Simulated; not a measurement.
# SOs2, r2SCAN: a self-consistent calculation at fixed positions

Program: an electronic-structure code (development build), plane waves with its own PAW datasets. The system is an isolated atom, molecule or cluster in a periodic box.

## Input

Lengths are in Å, energies in eV and positions fractional. Keys for the starting density, mixing and convergence are left out.

```yaml
crystal:
  lattice:
    - [12.310818, 0.0, 0.0]
    - [0.0, 15.505083, 0.0]
    - [0.0, 0.0, 12.751374]
  atoms:
    - { symbol: S, position: [0.46950946, 0.493786784, 0.546711948] }
    - { symbol: Os, position: [0.53049054, 0.37278391, 0.455462931], spin: 2 }
    - { symbol: Os, position: [0.477802999, 0.62721609, 0.453288052], spin: 2 }
kpoints:
  mp_grid: { grid: [1, 1, 1], shift: [0.0, 0.0, 0.0] }
magnetization:
  spin_polarized: true
scf:
  occupations: { method: gaussian, width: 0.1041 }
hamiltonian:
  pseudopotentials: { kind: paw }
  xc: r2scan
basis:
  ecutwfc: 500
```

## Result

- Free energy: -23688.1400 eV per cell, -7896.0467 eV per atom (its zero depends on the PAW datasets)
- Energy extrapolated to zero smearing: -23688.1400 eV per cell
- Valence electrons: 38
- k-points at the start of the run: 1
- Spin: collinear
- Total spin moment of the cell: about 0.0 μB

Electrons near each atom are the smooth valence density's integral over a sphere (radii in Å: S 1.32, Os 1.40). The spheres may overlap, only waves up to 11 Å⁻¹ are summed, and the values aren't ionic charges. The spin moments are the program's own, from other spheres that don't overlap.

| Atom | Electrons | Spin moment, μB |
|---|---|---|
| S 1 | 5.28 | 0.02 |
| Os 2 | 14.29 | 2.17 |
| Os 3 | 14.26 | -2.26 |

Long-wave Fourier components of the smooth valence density, as its integral over the cell times exp(-iG·r), in electrons:

| h k l | d, Å | Re | Im |
|---|---|---|---|
| 0 1 0 | 15.505 | -27.7 | -0.22 |
| 0 0 1 | 12.751 | -35.1 | -6.96 |
| 1 0 0 | 12.311 | -35.8 | -0.34 |
| 0 1 1 | 9.849 | 25.8 | 4.49 |
| 0 1 -1 | 9.849 | 25.4 | -4.00 |
| 1 1 0 | 9.641 | 29.5 | 0.67 |
| 1 -1 0 | 9.641 | 22.7 | 0.44 |
| 1 0 1 | 8.857 | 33.5 | 6.89 |
| 1 0 -1 | 8.857 | 32.7 | -6.35 |
| 0 2 0 | 7.753 | 4.72 | 0.42 |
| 1 1 1 | 7.691 | -27.8 | -5.64 |
| 1 1 -1 | 7.691 | -26.7 | 4.40 |
| 1 -1 1 | 7.691 | -21.1 | -3.43 |
| 1 -1 -1 | 7.691 | -20.8 | 2.75 |

This state isn't known to be the ground state.
